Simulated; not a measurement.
# Mn6Zn2N2, PBE: a self-consistent calculation at fixed positions

Program: an electronic-structure code (development build), plane waves with its own PAW datasets. The cell is a slab in vacuum. It was generated, and needn't be a real material.

## Input

Lengths are in Å, energies in eV and positions fractional. Keys for the starting density, mixing and convergence are left out.

```yaml
crystal:
  lattice:
    - [5.495247, 0.0, 0.0]
    - [-0.165557, 4.087518, 0.0]
    - [0.0, 0.0, 15.959437]
  atoms:
    - { symbol: Mn, position: [0.863282, 0.495177, 0.040134] }
    - { symbol: Mn, position: [0.393819, 0.555305, 0.214466] }
    - { symbol: Mn, position: [0.132322, 0.058774, 0.127392] }
    - { symbol: Mn, position: [0.619563, 0.021411, 0.298611] }
    - { symbol: Mn, position: [0.362292, 0.522925, 0.038515] }
    - { symbol: Mn, position: [0.885798, 0.525829, 0.214007] }
    - { symbol: Zn, position: [0.633114, 0.011596, 0.133482] }
    - { symbol: Zn, position: [0.124473, 0.034486, 0.30199] }
    - { symbol: "N", position: [0.129646, 0.542696, 0.126691] }
    - { symbol: "N", position: [0.611042, 0.575824, 0.305112] }
kpoints:
  mp_grid: { grid: [4, 5, 1], shift: [0.5, 0.5, 0.0] }
magnetization:
  spin_polarized: false
scf:
  occupations: { method: fermi_dirac }
  lower_state_search: "off"
hamiltonian:
  pseudopotentials: { kind: paw }
  xc: pbe
basis:
  ecutwfc: 420
```

## Result

- Free energy: -30790.4346 eV per cell, -3079.0435 eV per atom (its zero depends on the PAW datasets)
- Energy extrapolated to zero smearing: -30790.0392 eV per cell
- Valence electrons: 124
- k-points at the start of the run: 10
- Spin: not polarised

Electrons near each atom are the smooth valence density's integral over a sphere (radii in Å: Mn 1.40, Zn 1.40, N 1.02). The spheres may overlap, only waves up to 11 Å⁻¹ are summed, and the values aren't ionic charges.

| Atom | Electrons |
|---|---|
| Mn 1 | 14.23 |
| Mn 2 | 14.87 |
| Mn 3 | 14.59 |
| Mn 4 | 14.66 |
| Mn 5 | 14.37 |
| Mn 6 | 14.66 |
| Zn 7 | 11.30 |
| Zn 8 | 11.05 |
| N 9 | 5.05 |
| N 10 | 4.84 |

Long-wave Fourier components of the smooth valence density, as its integral over the cell times exp(-iG·r), in electrons:

| h k l | d, Å | Re | Im |
|---|---|---|---|
| 0 0 1 | 15.959 | 46.9 | -88.8 |
| 0 0 2 | 7.980 | -26.5 | -37.8 |
| 1 0 0 | 5.491 | -1.10 | -0.21 |
| 0 0 3 | 5.320 | 4.39 | 0.78 |
| 1 0 1 | 5.192 | 6.52 | -2.60 |
| 1 0 -1 | 5.192 | 3.78 | -7.32 |
| 1 0 2 | 4.523 | -1.64 | -12.1 |
| 1 0 -2 | 4.523 | 11.9 | 3.10 |
| 0 1 0 | 4.088 | -12.3 | 1.58 |
| 0 0 4 | 3.990 | 10.1 | -23.0 |
| 0 1 1 | 3.960 | -20.1 | -0.54 |
| 0 1 -1 | 3.960 | -23.2 | 1.22 |
| 1 0 3 | 3.821 | -12.6 | -1.82 |
| 1 0 -3 | 3.821 | -0.13 | 12.1 |

This state isn't known to be the ground state.
